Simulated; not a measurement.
# ZnCoNa2Sb2, a composed functional: a self-consistent calculation at fixed positions

Program: an electronic-structure code (development build), plane waves with its own PAW datasets. The cell is a crystal's, with a point defect. It was generated, and needn't be a real material.

## Input

Lengths are in Å, energies in eV and positions fractional. Keys for the starting density, mixing and convergence are left out.

```yaml
crystal:
  lattice:
    - [4.459083, 0.024985, -0.015686]
    - [0.024985, 4.345408, -0.009458]
    - [-0.026461, -0.015955, 7.518798]
  atoms:
    - { symbol: Zn, position: [0.748453, 0.231687, 0.4854] }
    - { symbol: Co, position: [0.273948, 0.753621, 0.516338] }
    - { symbol: Na, position: [0.255334, 0.226777, 0.149169] }
    - { symbol: Na, position: [0.74735, 0.731144, 0.844221] }
    - { symbol: Sb, position: [0.249048, 0.252465, 0.727697] }
    - { symbol: Sb, position: [0.765991, 0.747252, 0.279901] }
kpoints:
  mp_grid: { grid: [4, 4, 3], shift: [0.5, 0.0, 0.5] }
magnetization:
  spin_polarized: false
scf:
  occupations: { method: fermi_dirac, width: 0.0679 }
  lower_state_search: "off"
hamiltonian:
  pseudopotentials: { kind: paw }
  xc: { exchange: r2scan, correlation: pbesol }
basis:
  ecutwfc: 500
```

## Result

- Free energy: -24464.6581 eV per cell, -4077.4430 eV per atom (its zero depends on the PAW datasets)
- Energy extrapolated to zero smearing: -24464.6038 eV per cell
- Valence electrons: 77
- k-points at the start of the run: 24
- Spin: not polarised

Electrons near each atom are the smooth valence density's integral over a sphere (radii in Å: Zn 1.40, Co 1.39, Na 1.40, Sb 1.40). The spheres may overlap, only waves up to 11 Å⁻¹ are summed, and the values aren't ionic charges.

| Atom | Electrons |
|---|---|
| Zn 1 | 11.16 |
| Co 2 | 16.27 |
| Na 3 | 8.22 |
| Na 4 | 8.23 |
| Sb 5 | 13.14 |
| Sb 6 | 13.17 |

Long-wave Fourier components of the smooth valence density, as its integral over the cell times exp(-iG·r), in electrons:

| h k l | d, Å | Re | Im |
|---|---|---|---|
| 0 0 1 | 7.519 | -22.0 | 0.94 |
| 1 0 0 | 4.459 | -1.45 | -4.60 |
| 0 1 0 | 4.345 | 1.30 | 4.81 |
| 1 0 -1 | 3.847 | -9.67 | 4.73 |
| 1 0 1 | 3.823 | 13.1 | 2.52 |
| 0 1 -1 | 3.769 | -7.98 | -3.67 |
| 0 0 2 | 3.759 | -1.98 | -0.37 |
| 0 1 1 | 3.755 | 5.57 | -6.89 |
| 1 1 0 | 3.130 | -10.6 | -1.96 |
| 1 -1 0 | 3.094 | 10.3 | -0.22 |
| 1 1 -1 | 2.897 | -26.1 | -0.24 |
| 1 0 -2 | 2.884 | 19.1 | -4.80 |
| 1 1 1 | 2.881 | -23.9 | 0.29 |
| 1 0 2 | 2.864 | -24.3 | -3.27 |

This state isn't known to be the ground state.
